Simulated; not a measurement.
# NiTiS4Cu2, LDA with spin-orbit coupling: a self-consistent calculation at fixed positions

Program: an electronic-structure code (development build), plane waves with its own PAW datasets. The cell is a known structure type with other elements put in, at an estimated volume. It was generated, and needn't be a real material.

## Input

Lengths are in Å, energies in eV and positions fractional. Keys for the starting density, mixing and convergence are left out.

```yaml
crystal:
  lattice:
    - [0.0, 5.23430185, 0.0]
    - [5.23430185, 0.0, 0.0]
    - [2.61715093, 2.61715093, -5.23323477]
  atoms:
    - { symbol: Ni, position: [0.5, 0.5, 0.0], spin: 2, spin_axis: [0.0, 1.0, 0.0] }
    - { symbol: Ti, position: [0.0, 0.0, 0.0], spin: 1, spin_axis: [0.0, 1.0, 0.0] }
    - { symbol: S, position: [0.3753, 0.3753, 0.7336] }
    - { symbol: S, position: [0.6247, 0.1089, 0.2664] }
    - { symbol: S, position: [0.8911, 0.8911, 0.7336] }
    - { symbol: S, position: [0.1089, 0.6247, 0.2664] }
    - { symbol: Cu, position: [0.75, 0.25, 0.5], spin: 1, spin_axis: [0.0, 1.0, 0.0] }
    - { symbol: Cu, position: [0.25, 0.75, 0.5], spin: 1, spin_axis: [0.0, 1.0, 0.0] }
kpoints:
  mp_grid: { grid: [4, 4, 4], shift: [0.0, 0.0, 0.0] }
magnetization:
  noncollinear: true
  spin_orbit: true
scf:
  occupations: { method: fermi_dirac }
hamiltonian:
  pseudopotentials: { kind: paw_fr }
  xc: lda
basis:
  ecutwfc: 420
```

## Result

- Free energy: -24818.7862 eV per cell, -3102.3483 eV per atom (its zero depends on the PAW datasets)
- Energy extrapolated to zero smearing: -24818.6765 eV per cell
- Valence electrons: 92
- k-points at the start of the run: 26
- Spin: spinor wavefunctions
- Total spin moment of the cell: about (0.0, 1.4, 0.0) μB

Electrons near each atom are the smooth valence density's integral over a sphere (radii in Å: Ni 1.38, Ti 1.40, S 1.32, Cu 1.40). The spheres may overlap, only waves up to 11 Å⁻¹ are summed, and the values aren't ionic charges. The spin moments are the program's own, under a smooth weight round each atom that overlaps its neighbours', so an atom can show some of a neighbour's spin and they needn't add up to the total.

| Atom | Electrons | Spin moment (x, y, z), μB |
|---|---|---|
| Ni 1 | 17.47 | 0.00, 0.82, 0.00 |
| Ti 2 | 11.35 | 0.00, 0.04, 0.00 |
| S 3 | 5.54 | 0.00, 0.06, 0.00 |
| S 4 | 5.54 | 0.00, 0.06, 0.00 |
| S 5 | 5.54 | 0.00, 0.06, 0.00 |
| S 6 | 5.54 | 0.00, 0.06, 0.00 |
| Cu 7 | 19.03 | 0.00, 0.08, 0.00 |
| Cu 8 | 19.03 | 0.00, 0.08, 0.00 |

Long-wave Fourier components of the smooth valence density, as its integral over the cell times exp(-iG·r), in electrons:

| h k l | d, Å | Re | Im |
|---|---|---|---|
| 0 0 1 | 5.233 | -10.2 | 0.00 |
| 0 1 1 | 4.681 | -5.79 | 0.00 |
| 1 0 1 | 4.681 | -5.79 | 0.00 |
| 0 1 0 | 4.681 | -5.79 | 0.00 |
| 1 0 0 | 4.681 | -5.79 | 0.00 |
| 1 1 1 | 3.701 | -8.32 | 0.00 |
| 1 -1 0 | 3.701 | -8.32 | 0.00 |
| 1 -1 1 | 3.022 | 50.0 | 10.5 |
| 1 -1 -1 | 3.022 | 50.0 | -10.5 |
| 1 1 0 | 3.022 | 50.0 | 10.5 |
| 1 1 2 | 3.022 | 50.0 | -10.5 |
| 0 1 2 | 2.903 | -6.69 | 0.00 |
| 1 0 2 | 2.903 | -6.69 | 0.00 |
| 0 1 -1 | 2.903 | -6.69 | 0.00 |

This state isn't known to be the ground state.
